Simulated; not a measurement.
# BiAgK2Br6, PBE: a self-consistent calculation at fixed positions

Program: an electronic-structure code (development build), plane waves with its own PAW datasets. The cell is a known structure type with other elements put in, at an estimated volume. It was generated, and needn't be a real material.

## Input

Lengths are in Å, energies in eV and positions fractional. Keys for the starting density, mixing and convergence are left out.

```yaml
crystal:
  lattice:
    - [0.0, 5.621364, 5.621364]
    - [5.621364, 0.0, 5.621364]
    - [5.621364, 5.621364, 0.0]
  atoms:
    - { symbol: Bi, position: [0.0, 0.0, 0.0] }
    - { symbol: Ag, position: [0.5, 0.5, 0.5] }
    - { symbol: K, position: [0.25, 0.25, 0.25] }
    - { symbol: K, position: [0.75, 0.75, 0.75] }
    - { symbol: Br, position: [0.25055, 0.74945, 0.25055] }
    - { symbol: Br, position: [0.25055, 0.74945, 0.74945] }
    - { symbol: Br, position: [0.74945, 0.25055, 0.74945] }
    - { symbol: Br, position: [0.74945, 0.25055, 0.25055] }
    - { symbol: Br, position: [0.25055, 0.25055, 0.74945] }
    - { symbol: Br, position: [0.74945, 0.74945, 0.25055] }
kpoints:
  mp_grid: { grid: [3, 3, 3], shift: [0.0, 0.0, 0.0] }
magnetization:
  spin_polarized: false
scf:
  occupations: { method: fermi_dirac }
  lower_state_search: "off"
hamiltonian:
  pseudopotentials: { kind: paw }
  xc: pbe
basis:
  ecutwfc: 420
```

## Result

- Free energy: -39772.2326 eV per cell, -3977.2233 eV per atom (its zero depends on the PAW datasets)
- Energy extrapolated to zero smearing: -39772.2325 eV per cell
- Valence electrons: 94
- k-points at the start of the run: 4
- Spin: not polarised

Electrons near each atom are the smooth valence density's integral over a sphere (radii in Å: Bi 1.40, Ag 1.40, K 1.40, Br 1.40). The spheres may overlap, only waves up to 11 Å⁻¹ are summed, and the values aren't ionic charges.

| Atom | Electrons |
|---|---|
| Bi 1 | 12.63 |
| Ag 2 | 17.90 |
| K 3 | 7.76 |
| K 4 | 7.76 |
| Br 5 | 6.08 |
| Br 6 | 6.08 |
| Br 7 | 6.08 |
| Br 8 | 6.08 |
| Br 9 | 6.08 |
| Br 10 | 6.08 |

Long-wave Fourier components of the smooth valence density, as its integral over the cell times exp(-iG·r), in electrons:

| h k l | d, Å | Re | Im |
|---|---|---|---|
| 0 0 1 | 6.491 | -4.71 | 0.00 |
| 0 1 0 | 6.491 | -4.71 | 0.00 |
| 1 0 0 | 6.491 | -4.71 | 0.00 |
| 1 1 1 | 6.491 | -4.71 | 0.00 |
| 0 1 1 | 5.621 | 25.2 | 0.00 |
| 1 0 1 | 5.621 | 25.2 | 0.00 |
| 1 1 0 | 5.621 | 25.2 | 0.00 |
| 0 1 -1 | 3.975 | 28.3 | 0.00 |
| 1 0 -1 | 3.975 | 28.3 | 0.00 |
| 1 1 2 | 3.975 | 28.3 | 0.00 |
| 1 2 1 | 3.975 | 28.3 | 0.00 |
| 1 -1 0 | 3.975 | 28.3 | 0.00 |
| 2 1 1 | 3.975 | 28.3 | 0.00 |
| 1 1 -1 | 3.390 | -4.88 | 0.00 |

This state isn't known to be the ground state.
